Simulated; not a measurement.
# Pb2O7N2Pt2, r2SCAN: a self-consistent calculation at fixed positions

Program: an electronic-structure code (development build), plane waves with its own PAW datasets. The cell is a known structure type with other elements put in, then strained and with its atoms displaced. It was generated, and needn't be a real material.

## Input

Lengths are in Å, energies in eV and positions fractional. Keys for the starting density, mixing and convergence are left out.

```yaml
crystal:
  lattice:
    - [-5.302133, -0.028627, -0.144315]
    - [0.136991, 0.121738, 4.881849]
    - [0.110177, 7.700099, 2.627658]
  atoms:
    - { symbol: Pb, position: [0.008079, 0.172818, 0.723226] }
    - { symbol: Pb, position: [0.986154, 0.878187, 0.228488] }
    - { symbol: O, position: [0.487895, 0.275812, 0.753127] }
    - { symbol: O, position: [0.505104, 0.034706, 0.250438] }
    - { symbol: O, position: [0.265539, 0.706134, 0.621008] }
    - { symbol: O, position: [0.716866, 0.3301, 0.357688] }
    - { symbol: O, position: [0.71906, 0.654585, 0.625691] }
    - { symbol: O, position: [0.274141, 0.317441, 0.35859] }
    - { symbol: "N", position: [0.515444, 0.564426, 0.667509] }
    - { symbol: "N", position: [0.481216, 0.232513, 0.315593] }
    - { symbol: Pt, position: [0.733302, 0.789437, 0.995345] }
    - { symbol: Pt, position: [0.264306, 0.764068, 0.002732] }
    - { symbol: O, position: [0.987252, 0.247233, 0.02123] }
kpoints:
  mp_grid: { grid: [4, 4, 3], shift: [0.0, 0.5, 0.5] }
magnetization:
  spin_polarized: false
scf:
  occupations: { method: fermi_dirac }
  lower_state_search: "off"
hamiltonian:
  pseudopotentials: { kind: paw }
  xc: r2scan
basis:
  ecutwfc: 500
```

## Result

- Free energy: -53645.3399 eV per cell, -4126.5646 eV per atom (its zero depends on the PAW datasets)
- Energy extrapolated to zero smearing: -53645.2509 eV per cell
- Valence electrons: 116
- k-points at the start of the run: 24
- Spin: not polarised

Electrons near each atom are the smooth valence density's integral over a sphere (radii in Å: Pb 1.40, O 0.95, N 1.02, Pt 1.40). The spheres may overlap, only waves up to 11 Å⁻¹ are summed, and the values aren't ionic charges.

| Atom | Electrons |
|---|---|
| Pb 1 | 11.83 |
| Pb 2 | 12.29 |
| O 3 | 5.81 |
| O 4 | 5.93 |
| O 5 | 5.54 |
| O 6 | 5.72 |
| O 7 | 6.15 |
| O 8 | 5.85 |
| N 9 | 6.24 |
| N 10 | 6.15 |
| Pt 11 | 17.03 |
| Pt 12 | 16.92 |
| O 13 | 5.53 |

Long-wave Fourier components of the smooth valence density, as its integral over the cell times exp(-iG·r), in electrons:

| h k l | d, Å | Re | Im |
|---|---|---|---|
| 0 0 1 | 7.632 | 19.0 | -1.85 |
| 1 0 0 | 5.296 | 1.98 | 0.30 |
| 0 1 1 | 4.708 | 13.4 | 14.0 |
| 0 1 0 | 4.577 | 9.13 | 12.2 |
| 1 0 -1 | 4.369 | 7.07 | 1.08 |
| 1 0 1 | 4.333 | 8.34 | 0.59 |
| 0 0 2 | 3.816 | -2.46 | -6.73 |
| 1 -1 -1 | 3.620 | 11.0 | 2.96 |
| 0 1 2 | 3.608 | 11.0 | 30.5 |
| 1 -1 0 | 3.550 | 10.4 | 1.24 |
| 0 1 -1 | 3.436 | 11.6 | 30.8 |
| 1 1 1 | 3.425 | 14.4 | 3.54 |
| 1 1 0 | 3.382 | 9.31 | -0.20 |
| 1 0 -2 | 3.109 | 0.71 | 5.88 |

This state isn't known to be the ground state.
